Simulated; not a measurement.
# Ti5Ho, PBE +U: a self-consistent calculation at fixed positions

Program: an electronic-structure code (development build), plane waves with its own PAW datasets. The cell is a known structure type with other elements put in, at an estimated volume. It was generated, and needn't be a real material.

## Input

Lengths are in Å, energies in eV and positions fractional. Keys for the starting density, mixing and convergence are left out.

```yaml
crystal:
  lattice:
    - [0.0, 3.59620506, 3.59620506]
    - [3.59620506, 0.0, 3.59620506]
    - [3.59620506, 3.59620506, 0.0]
  atoms:
    - { symbol: Ti, position: [0.25, 0.25, 0.25], spin: 1.0 }
    - { symbol: Ho, position: [0.0, 0.0, 0.0], spin: 4.0 }
    - { symbol: Ti, position: [0.625, 0.625, 0.625], spin: 1.0 }
    - { symbol: Ti, position: [0.125, 0.625, 0.625], spin: 1.0 }
    - { symbol: Ti, position: [0.625, 0.625, 0.125], spin: 1.0 }
    - { symbol: Ti, position: [0.625, 0.125, 0.625], spin: 1.0 }
kpoints:
  mp_grid: { grid: [4, 4, 4], shift: [0.0, 0.0, 0.0] }
magnetization:
  spin_polarized: true
scf:
  occupations: { method: gaussian, width: 0.142 }
hamiltonian:
  pseudopotentials: { kind: paw }
  xc: pbe
  hubbard:
    projectors: all-electron-ortho-atomic
    sites: [{ species: Ti, l: d, u_eff: 1.87 }]
basis:
  ecutwfc: 420
```

## Result

- Free energy: -23803.8823 eV per cell, -3967.3137 eV per atom (its zero depends on the PAW datasets)
- Energy extrapolated to zero smearing: -23803.8330 eV per cell
- Valence electrons: 81
- k-points at the start of the run: 36 (the crystal's symmetry wasn't imposed)
- Spin: collinear
- Total spin moment of the cell: about 9.7 μB

Electrons near each atom are the smooth valence density's integral over a sphere (radii in Å: Ti 1.40, Ho 1.40). The spheres may overlap, only waves up to 11 Å⁻¹ are summed, and the values aren't ionic charges. The spin moments are the program's own, from other spheres that don't overlap.

| Atom | Electrons | Spin moment, μB |
|---|---|---|
| Ti 1 | 10.97 | 1.06 |
| Ho 2 | 19.31 | 4.06 |
| Ti 3 | 11.49 | 0.70 |
| Ti 4 | 11.49 | 0.70 |
| Ti 5 | 11.49 | 0.70 |
| Ti 6 | 11.49 | 0.70 |

Long-wave Fourier components of the smooth valence density, as its integral over the cell times exp(-iG·r), in electrons:

| h k l | d, Å | Re | Im |
|---|---|---|---|
| 0 0 1 | 4.152 | 3.42 | 3.81 |
| 0 1 0 | 4.152 | 3.42 | 3.81 |
| 1 0 0 | 4.152 | 3.42 | 3.81 |
| 1 1 1 | 4.152 | 3.42 | -3.81 |
| 0 1 1 | 3.596 | 6.80 | 0.00 |
| 1 0 1 | 3.596 | 6.80 | 0.00 |
| 1 1 0 | 3.596 | 6.80 | 0.00 |
| 0 1 -1 | 2.543 | 18.2 | 0.00 |
| 1 0 -1 | 2.543 | 18.2 | 0.00 |
| 1 1 2 | 2.543 | 18.2 | 0.00 |
| 1 2 1 | 2.543 | 18.2 | 0.00 |
| 1 -1 0 | 2.543 | 18.2 | 0.00 |
| 2 1 1 | 2.543 | 18.2 | 0.00 |
| 0 1 2 | 2.169 | 17.7 | 12.8 |

This state isn't known to be the ground state. An open f shell has many self-consistent states, and a run often ends in a higher one.
